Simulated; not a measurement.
# S4Cu2O10, r2SCAN: a self-consistent calculation at fixed positions

Program: an electronic-structure code (development build), plane waves with its own PAW datasets. The cell is disordered. It was generated, and needn't be a real material.

## Input

Lengths are in Å, energies in eV and positions fractional. Keys for the starting density, mixing and convergence are left out.

```yaml
crystal:
  lattice:
    - [6.085575, 1.579921, -0.660248]
    - [0.630107, 6.585397, -0.112408]
    - [-1.229021, 0.626225, 5.88389]
  atoms:
    - { symbol: S, position: [0.645531, 0.193716, 0.668172] }
    - { symbol: S, position: [0.369091, 0.950276, 0.734995] }
    - { symbol: S, position: [0.448003, 0.497114, 0.275254] }
    - { symbol: S, position: [0.561258, 0.139325, 0.074587] }
    - { symbol: Cu, position: [0.090656, 0.015314, 0.056213] }
    - { symbol: Cu, position: [0.955396, 0.867195, 0.482247] }
    - { symbol: O, position: [0.250243, 0.487509, 0.882056] }
    - { symbol: O, position: [0.783081, 0.755846, 0.944825] }
    - { symbol: O, position: [0.664334, 0.680576, 0.610956] }
    - { symbol: O, position: [0.950864, 0.406588, 0.818457] }
    - { symbol: O, position: [0.19558, 0.37085, 0.545788] }
    - { symbol: O, position: [0.747699, 0.632889, 0.257066] }
    - { symbol: O, position: [0.390037, 0.580945, 0.637132] }
    - { symbol: O, position: [0.474102, 0.981266, 0.386565] }
    - { symbol: O, position: [0.097824, 0.409244, 0.177247] }
    - { symbol: O, position: [0.724818, 0.416862, 0.020541] }
kpoints:
  mp_grid: { grid: [3, 3, 3], shift: [0.5, 0.0, 0.5] }
magnetization:
  spin_polarized: false
scf:
  occupations: { method: fermi_dirac }
  lower_state_search: "off"
hamiltonian:
  pseudopotentials: { kind: paw }
  xc: r2scan
basis:
  ecutwfc: 500
```

## Result

- Free energy: -22516.6064 eV per cell, -1407.2879 eV per atom (its zero depends on the PAW datasets)
- Energy extrapolated to zero smearing: -22516.3745 eV per cell
- Valence electrons: 122
- k-points at the start of the run: 14
- Spin: not polarised

Electrons near each atom are the smooth valence density's integral over a sphere (radii in Å: S 1.32, Cu 1.40, O 0.95). The spheres may overlap, only waves up to 11 Å⁻¹ are summed, and the values aren't ionic charges.

| Atom | Electrons |
|---|---|
| S 1 | 4.77 |
| S 2 | 4.73 |
| S 3 | 4.69 |
| S 4 | 4.77 |
| Cu 5 | 17.75 |
| Cu 6 | 17.77 |
| O 7 | 5.21 |
| O 8 | 5.18 |
| O 9 | 5.17 |
| O 10 | 5.15 |
| O 11 | 5.17 |
| O 12 | 5.18 |
| O 13 | 5.22 |
| O 14 | 5.27 |
| O 15 | 5.16 |
| O 16 | 5.19 |

Long-wave Fourier components of the smooth valence density, as its integral over the cell times exp(-iG·r), in electrons:

| h k l | d, Å | Re | Im |
|---|---|---|---|
| 0 1 0 | 6.119 | 5.04 | 9.24 |
| 0 0 1 | 5.724 | 1.63 | -0.90 |
| 1 0 0 | 5.639 | 16.0 | 0.42 |
| 1 1 0 | 5.242 | 1.32 | 2.20 |
| 1 0 -1 | 4.851 | 6.03 | 2.29 |
| 0 1 1 | 4.607 | -1.18 | -25.1 |
| 1 1 -1 | 4.168 | 6.48 | -19.8 |
| 0 1 -1 | 3.854 | -1.30 | -8.23 |
| 1 1 1 | 3.621 | 2.33 | -21.0 |
| 1 -1 0 | 3.538 | 25.7 | -7.18 |
| 1 -1 -1 | 3.517 | 5.26 | 3.53 |
| 1 0 1 | 3.505 | 7.27 | -8.88 |
| 1 2 0 | 3.248 | 10.7 | 1.57 |
| 0 2 0 | 3.059 | 23.7 | 15.8 |

This state isn't known to be the ground state.
